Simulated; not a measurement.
# Sn2Mn4O6, a composed functional +U: a self-consistent calculation at fixed positions

Program: an electronic-structure code (development build), plane waves with its own PAW datasets. The cell is a slab in vacuum. It was generated, and needn't be a real material.

## Input

Lengths are in Å, energies in eV and positions fractional. Keys for the starting density, mixing and convergence are left out.

```yaml
crystal:
  lattice:
    - [3.343442, 0.0, 0.0]
    - [-1.689623, 5.551133, 0.0]
    - [0.0, 0.0, 23.92487848]
  atoms:
    - { symbol: Sn, position: [0.555686, 0.112543, 0.40342694] }
    - { symbol: Sn, position: [0.684321, 0.397481, 0.56146027] }
    - { symbol: Mn, position: [0.277115, 0.570071, 0.45086383] }
    - { symbol: Mn, position: [0.415968, 0.855757, 0.60548467] }
    - { symbol: Mn, position: [0.838884, 0.661624, 0.35527871] }
    - { symbol: Mn, position: [0.975059, 0.921141, 0.51133826] }
    - { symbol: O, position: [0.219656, 0.47012, 0.36753105] }
    - { symbol: O, position: [0.380377, 0.73364, 0.53116732] }
    - { symbol: O, position: [0.880758, 0.756949, 0.43484856] }
    - { symbol: O, position: [0.015885, 0.03317, 0.59335635] }
    - { symbol: O, position: [0.099498, 0.255017, 0.48497406] }
    - { symbol: O, position: [0.254489, 0.520654, 0.64472129] }
kpoints:
  mp_grid: { grid: [6, 3, 1], shift: [0.0, 0.0, 0.0] }
magnetization:
  spin_polarized: false
scf:
  occupations: { method: fermi_dirac }
  lower_state_search: "off"
hamiltonian:
  pseudopotentials: { kind: paw }
  xc:
    exchange: { pbe: { weight: 1.0, kappa: 1.27, mu: 0.2008 } }
    correlation: pbe
  hubbard:
    projectors: atomic
    sites:
      - { species: Mn, l: d, u_eff: 4.96 }
      - { species: O, l: p, u_eff: 2.19 }
efield:
  axis: 3
  dipole_correction: true
  amplitude: -0.09
basis:
  ecutwfc: 420
```

## Result

- Free energy: -30980.2142 eV per cell, -2581.6845 eV per atom (its zero depends on the PAW datasets)
- Energy extrapolated to zero smearing: -30980.1492 eV per cell
- Valence electrons: 124
- k-points at the start of the run: 10
- Spin: not polarised

Electrons near each atom are the smooth valence density's integral over a sphere (radii in Å: Sn 1.40, Mn 1.40, O 0.95). The spheres may overlap, only waves up to 11 Å⁻¹ are summed, and the values aren't ionic charges.

| Atom | Electrons |
|---|---|
| Sn 1 | 11.93 |
| Sn 2 | 11.94 |
| Mn 3 | 14.94 |
| Mn 4 | 14.77 |
| Mn 5 | 14.61 |
| Mn 6 | 14.95 |
| O 7 | 5.66 |
| O 8 | 5.76 |
| O 9 | 5.76 |
| O 10 | 5.69 |
| O 11 | 5.67 |
| O 12 | 5.40 |

Eigenvalues of the Hubbard occupation matrices (for one spin):

- Mn 3 3d: 0.19 0.23 0.61 0.98 0.98
- Mn 4 3d: 0.23 0.31 0.39 0.99 0.99
- Mn 5 3d: 0.12 0.14 0.84 0.95 0.97
- Mn 6 3d: 0.17 0.25 0.65 0.97 0.98
- O 7 2p: 0.90 0.92 0.93
- O 8 2p: 0.90 0.92 0.92
- O 9 2p: 0.89 0.92 0.93
- O 10 2p: 0.88 0.89 0.94
- O 11 2p: 0.90 0.91 0.93
- O 12 2p: 0.81 0.86 0.88

Long-wave Fourier components of the smooth valence density, as its integral over the cell times exp(-iG·r), in electrons:

| h k l | d, Å | Re | Im |
|---|---|---|---|
| 0 0 1 | 23.925 | -104 | -6.84 |
| 0 0 2 | 11.962 | 56.0 | 7.46 |
| 0 0 3 | 7.975 | -6.77 | -1.24 |
| 0 0 4 | 5.981 | -20.5 | -6.40 |
| 0 1 0 | 5.551 | -5.90 | 23.0 |
| 0 1 1 | 5.407 | 4.18 | -8.92 |
| 0 1 -1 | 5.407 | 0.16 | -26.5 |
| 0 1 2 | 5.035 | 4.06 | -7.22 |
| 0 1 -2 | 5.035 | 6.67 | 19.0 |
| 0 0 5 | 4.785 | 20.5 | 8.79 |
| 0 1 3 | 4.556 | -10.9 | 15.3 |
| 0 1 -3 | 4.556 | -7.56 | -7.17 |
| 0 1 4 | 4.069 | 8.64 | -11.2 |
| 0 1 -4 | 4.069 | 1.84 | -0.34 |

This state isn't known to be the ground state.
